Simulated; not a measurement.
# OsBr6K, RPBE: a self-consistent calculation at fixed positions

Program: an electronic-structure code (development build), plane waves with its own PAW datasets. The cell is a known structure type with other elements put in, at an estimated volume. It was generated, and needn't be a real material.

## Input

Lengths are in Å, energies in eV and positions fractional. Keys for the starting density, mixing and convergence are left out.

```yaml
crystal:
  lattice:
    - [6.379009, 0.0, 0.0]
    - [-0.797293, 6.328984, 0.0]
    - [-0.797293, -0.904027, 6.264095]
  atoms:
    - { symbol: Os, position: [0.0, 0.0, 0.0] }
    - { symbol: Br, position: [0.717, 0.789, 0.103] }
    - { symbol: Br, position: [0.103, 0.717, 0.789] }
    - { symbol: Br, position: [0.789, 0.103, 0.717] }
    - { symbol: Br, position: [0.283, 0.211, 0.897] }
    - { symbol: Br, position: [0.897, 0.283, 0.211] }
    - { symbol: Br, position: [0.211, 0.897, 0.283] }
    - { symbol: K, position: [0.5, 0.5, 0.5] }
kpoints:
  mp_grid: { grid: [3, 3, 3], shift: [0.5, 0.5, 0.5] }
magnetization:
  spin_polarized: false
scf:
  occupations: { method: fermi_dirac }
  lower_state_search: "off"
hamiltonian:
  pseudopotentials: { kind: paw }
  xc: rpbe
basis:
  ecutwfc: 420
```

## Result

- Free energy: -29679.0476 eV per cell, -3709.8810 eV per atom (its zero depends on the PAW datasets)
- Energy extrapolated to zero smearing: -29678.8988 eV per cell
- Valence electrons: 67
- k-points at the start of the run: 6
- Spin: not polarised

Electrons near each atom are the smooth valence density's integral over a sphere (radii in Å: Os 1.40, Br 1.40, K 1.40). The spheres may overlap, only waves up to 11 Å⁻¹ are summed, and the values aren't ionic charges.

| Atom | Electrons |
|---|---|
| Os 1 | 15.37 |
| Br 2 | 6.23 |
| Br 3 | 6.23 |
| Br 4 | 6.23 |
| Br 5 | 6.23 |
| Br 6 | 6.23 |
| Br 7 | 6.23 |
| K 8 | 7.77 |

Long-wave Fourier components of the smooth valence density, as its integral over the cell times exp(-iG·r), in electrons:

| h k l | d, Å | Re | Im |
|---|---|---|---|
| 0 0 1 | 6.264 | 15.9 | 0.00 |
| 0 1 0 | 6.264 | 15.9 | 0.00 |
| 1 0 0 | 6.264 | 15.9 | 0.00 |
| 0 1 -1 | 4.784 | 16.6 | 0.00 |
| 1 0 -1 | 4.784 | 16.6 | 0.00 |
| 1 -1 0 | 4.784 | 16.6 | 0.00 |
| 0 1 1 | 4.143 | 19.5 | 0.00 |
| 1 0 1 | 4.143 | 19.5 | 0.00 |
| 1 1 0 | 4.143 | 19.5 | 0.00 |
| 1 1 -1 | 3.802 | 9.79 | 0.00 |
| 1 -1 1 | 3.802 | 9.79 | 0.00 |
| 1 -1 -1 | 3.802 | 9.79 | 0.00 |
| 1 1 1 | 3.190 | -10.5 | 0.00 |
| 0 0 2 | 3.132 | 5.19 | 0.00 |

This state isn't known to be the ground state.
